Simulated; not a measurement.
# RbF3V, a composed functional: a self-consistent calculation at fixed positions

Program: an electronic-structure code (development build), plane waves with its own PAW datasets. The cell is strained, with displaced atoms. It was generated, and needn't be a real material.

## Input

Lengths are in Å, energies in eV and positions fractional. Keys for the starting density, mixing and convergence are left out.

```yaml
crystal:
  lattice:
    - [4.175856, 0.064853, -0.03914]
    - [0.064853, 4.239137, 0.190458]
    - [-0.03914, 0.190458, 4.267581]
  atoms:
    - { symbol: Rb, position: [0.02902, 0.046632, 0.992785] }
    - { symbol: F, position: [0.499867, 0.507414, 0.993338] }
    - { symbol: F, position: [0.002668, 0.511206, 0.474218] }
    - { symbol: F, position: [0.512761, 0.015411, 0.4759] }
    - { symbol: V, position: [0.507937, 0.509433, 0.467957] }
kpoints:
  mp_grid: { grid: [4, 4, 4], shift: [0.5, 0.0, 0.5] }
magnetization:
  spin_polarized: false
scf:
  occupations: { method: methfessel_paxton, width: 0.1885 }
  lower_state_search: "off"
hamiltonian:
  pseudopotentials: { kind: paw }
  xc: { exchange: r2scan, correlation: pbe }
basis:
  ecutwfc: 500
```

## Result

- Free energy: -8627.6277 eV per cell, -1725.5255 eV per atom (its zero depends on the PAW datasets)
- Energy extrapolated to zero smearing: -8627.6222 eV per cell
- Valence electrons: 43
- k-points at the start of the run: 32
- Spin: not polarised

Electrons near each atom are the smooth valence density's integral over a sphere (radii in Å: Rb 1.40, F 0.96, V 1.40). The spheres may overlap, only waves up to 11 Å⁻¹ are summed, and the values aren't ionic charges.

| Atom | Electrons |
|---|---|
| Rb 1 | 7.49 |
| F 2 | 6.76 |
| F 3 | 6.76 |
| F 4 | 6.76 |
| V 5 | 12.13 |

Long-wave Fourier components of the smooth valence density, as its integral over the cell times exp(-iG·r), in electrons:

| h k l | d, Å | Re | Im |
|---|---|---|---|
| 0 0 1 | 4.254 | -10.1 | -3.46 |
| 0 1 0 | 4.225 | -10.7 | -0.98 |
| 1 0 0 | 4.174 | -10.5 | -0.16 |
| 0 1 1 | 3.142 | 7.14 | 0.38 |
| 1 1 0 | 3.018 | 6.64 | -1.63 |
| 1 0 -1 | 3.010 | 6.61 | -3.10 |
| 1 0 1 | 2.949 | 6.75 | 0.06 |
| 1 -1 0 | 2.923 | 6.74 | 0.40 |
| 0 1 -1 | 2.872 | 6.13 | -2.83 |
| 1 1 1 | 2.521 | 10.4 | -1.80 |
| 1 -1 -1 | 2.500 | 10.7 | 0.45 |
| 1 1 -1 | 2.406 | 9.74 | -2.43 |
| 1 -1 1 | 2.327 | 9.78 | 1.18 |
| 0 0 2 | 2.127 | 20.3 | 5.62 |

This state isn't known to be the ground state.
